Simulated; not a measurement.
# Zn2Si2Sm2, a composed functional: a self-consistent calculation at fixed positions

Program: an electronic-structure code (development build), plane waves with its own PAW datasets. The cell is a known structure type with other elements put in, then strained and with its atoms displaced. It was generated, and needn't be a real material.

## Input

Lengths are in Å, energies in eV and positions fractional. Keys for the starting density, mixing and convergence are left out.

```yaml
crystal:
  lattice:
    - [2.11998, 3.770001, -0.01822]
    - [-2.128363, 3.774841, 0.145207]
    - [-0.32731, 0.146836, 8.571925]
  atoms:
    - { symbol: Zn, position: [0.31446, 0.351859, 0.245399] }
    - { symbol: Zn, position: [0.651158, 0.669243, 0.743333] }
    - { symbol: Si, position: [0.341815, 0.343496, 0.753403] }
    - { symbol: Si, position: [0.675716, 0.666386, 0.246503] }
    - { symbol: Sm, position: [0.013551, 0.994216, 0.006522] }
    - { symbol: Sm, position: [0.986961, 0.023219, 0.495281] }
kpoints:
  mp_grid: { grid: [5, 5, 2], shift: [0.5, 0.0, 0.5] }
magnetization:
  spin_polarized: false
scf:
  occupations: { method: fermi_dirac }
  lower_state_search: "off"
hamiltonian:
  pseudopotentials: { kind: paw }
  xc: { exchange: rpbe, correlation: lyp }
basis:
  ecutwfc: 420
```

## Result

- Free energy: -24418.5920 eV per cell, -4069.7653 eV per atom (its zero depends on the PAW datasets)
- Energy extrapolated to zero smearing: -24418.2157 eV per cell
- Valence electrons: 64
- k-points at the start of the run: 25
- Spin: not polarised

Electrons near each atom are the smooth valence density's integral over a sphere (radii in Å: Zn 1.40, Si 1.40, Sm 1.40). The spheres may overlap, only waves up to 11 Å⁻¹ are summed, and the values aren't ionic charges.

| Atom | Electrons |
|---|---|
| Zn 1 | 11.46 |
| Zn 2 | 11.42 |
| Si 3 | 3.34 |
| Si 4 | 3.39 |
| Sm 5 | 13.66 |
| Sm 6 | 13.66 |

Long-wave Fourier components of the smooth valence density, as its integral over the cell times exp(-iG·r), in electrons:

| h k l | d, Å | Re | Im |
|---|---|---|---|
| 0 0 1 | 8.549 | 0.00 | -1.03 |
| 0 0 2 | 4.275 | -1.47 | -1.68 |
| 1 1 0 | 3.771 | 10.3 | -1.39 |
| 0 1 0 | 3.696 | 8.41 | -0.39 |
| 1 0 0 | 3.695 | 9.57 | -0.92 |
| 0 1 1 | 3.500 | -12.4 | 1.49 |
| 1 1 1 | 3.494 | 13.2 | 0.97 |
| 1 0 -1 | 3.455 | 13.0 | 0.36 |
| 1 1 -1 | 3.408 | -13.2 | 0.51 |
| 1 0 1 | 3.331 | -12.8 | -4.64 |
| 0 1 -1 | 3.294 | 12.5 | 0.93 |
| 0 1 2 | 2.919 | 27.3 | -1.12 |
| 1 1 2 | 2.877 | 24.9 | -0.35 |
| 1 0 -2 | 2.867 | 25.4 | 0.39 |

This state isn't known to be the ground state.
